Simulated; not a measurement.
# Eu2Ge2Se8Cd2, a composed functional: a self-consistent calculation at fixed positions

Program: an electronic-structure code (development build), plane waves with its own PAW datasets. The cell is a slab in vacuum. It was generated, and needn't be a real material.

## Input

Lengths are in Å, energies in eV and positions fractional. Keys for the starting density, mixing and convergence are left out.

```yaml
crystal:
  lattice:
    - [12.111258, 0.0, 0.0]
    - [1.297083, -5.98036, 0.0]
    - [0.0, 0.0, 16.066846]
  atoms:
    - { symbol: Eu, position: [0.462562, 0.570604, 0.060156] }
    - { symbol: Eu, position: [0.856484, 0.383281, 0.214992] }
    - { symbol: Ge, position: [0.194471, 0.307017, 0.074448] }
    - { symbol: Ge, position: [0.707901, 0.871788, 0.055104] }
    - { symbol: Se, position: [0.111403, 0.232526, 0.195212] }
    - { symbol: Se, position: [0.682345, 0.246235, 0.080713] }
    - { symbol: Se, position: [0.382629, 0.095297, 0.061048] }
    - { symbol: Se, position: [0.405354, 0.4179, 0.246001] }
    - { symbol: Se, position: [0.901105, 0.87118, 0.258254] }
    - { symbol: Se, position: [0.892199, 0.659448, 0.044557] }
    - { symbol: Se, position: [0.635749, 0.728837, 0.167097] }
    - { symbol: Se, position: [0.189846, 0.670961, 0.077492] }
    - { symbol: Cd, position: [0.107946, 0.78943, 0.213685] }
    - { symbol: Cd, position: [0.575122, 0.088085, 0.254519] }
kpoints:
  mp_grid: { grid: [2, 3, 1], shift: [0.5, 0.5, 0.0] }
magnetization:
  spin_polarized: false
scf:
  occupations: { method: fermi_dirac }
  lower_state_search: standard
hamiltonian:
  pseudopotentials: { kind: paw }
  xc: { exchange: r2scan, correlation: pbesol }
basis:
  ecutwfc: 500
```

## Result

- Free energy: -86618.0669 eV per cell, -6187.0048 eV per atom (its zero depends on the PAW datasets)
- Energy extrapolated to zero smearing: -86617.8779 eV per cell
- Valence electrons: 230
- k-points at the start of the run: 3
- Spin: not polarised

Electrons near each atom are the smooth valence density's integral over a sphere (radii in Å: Eu 1.40, Ge 1.40, Se 1.40, Cd 1.40). The spheres may overlap, only waves up to 11 Å⁻¹ are summed, and the values aren't ionic charges.

| Atom | Electrons |
|---|---|
| Eu 1 | 14.56 |
| Eu 2 | 14.53 |
| Ge 3 | 13.11 |
| Ge 4 | 13.14 |
| Se 5 | 15.14 |
| Se 6 | 15.13 |
| Se 7 | 15.00 |
| Se 8 | 14.91 |
| Se 9 | 15.03 |
| Se 10 | 14.94 |
| Se 11 | 15.25 |
| Se 12 | 15.24 |
| Cd 13 | 18.70 |
| Cd 14 | 18.61 |

Long-wave Fourier components of the smooth valence density, as the integral over the cell of the density times exp(-iG·r), in electrons:

| h k l | d, Å | Re | Im |
|---|---|---|---|
| 0 0 1 | 16.067 | 118 | -157 |
| 1 0 0 | 11.836 | -5.25 | 6.87 |
| 1 0 1 | 9.529 | -2.65 | -4.24 |
| 1 0 -1 | 9.529 | -15.1 | 1.22 |
| 0 0 2 | 8.033 | -29.6 | -109 |
| 1 0 2 | 6.647 | -20.8 | -4.06 |
| 1 0 -2 | 6.647 | -12.3 | -9.47 |
| 0 1 0 | 5.980 | -4.58 | 7.38 |
| 2 0 0 | 5.918 | -1.57 | -19.0 |
| 1 1 0 | 5.861 | -18.5 | 39.5 |
| 0 1 1 | 5.605 | -12.5 | 7.81 |
| 0 1 -1 | 5.605 | -12.2 | 11.6 |
| 2 0 1 | 5.553 | -40.4 | -21.3 |
| 2 0 -1 | 5.553 | -0.54 | -0.89 |

This state isn't known to be the ground state. Spin polarisation was switched off, and a magnetic state may lie much lower.
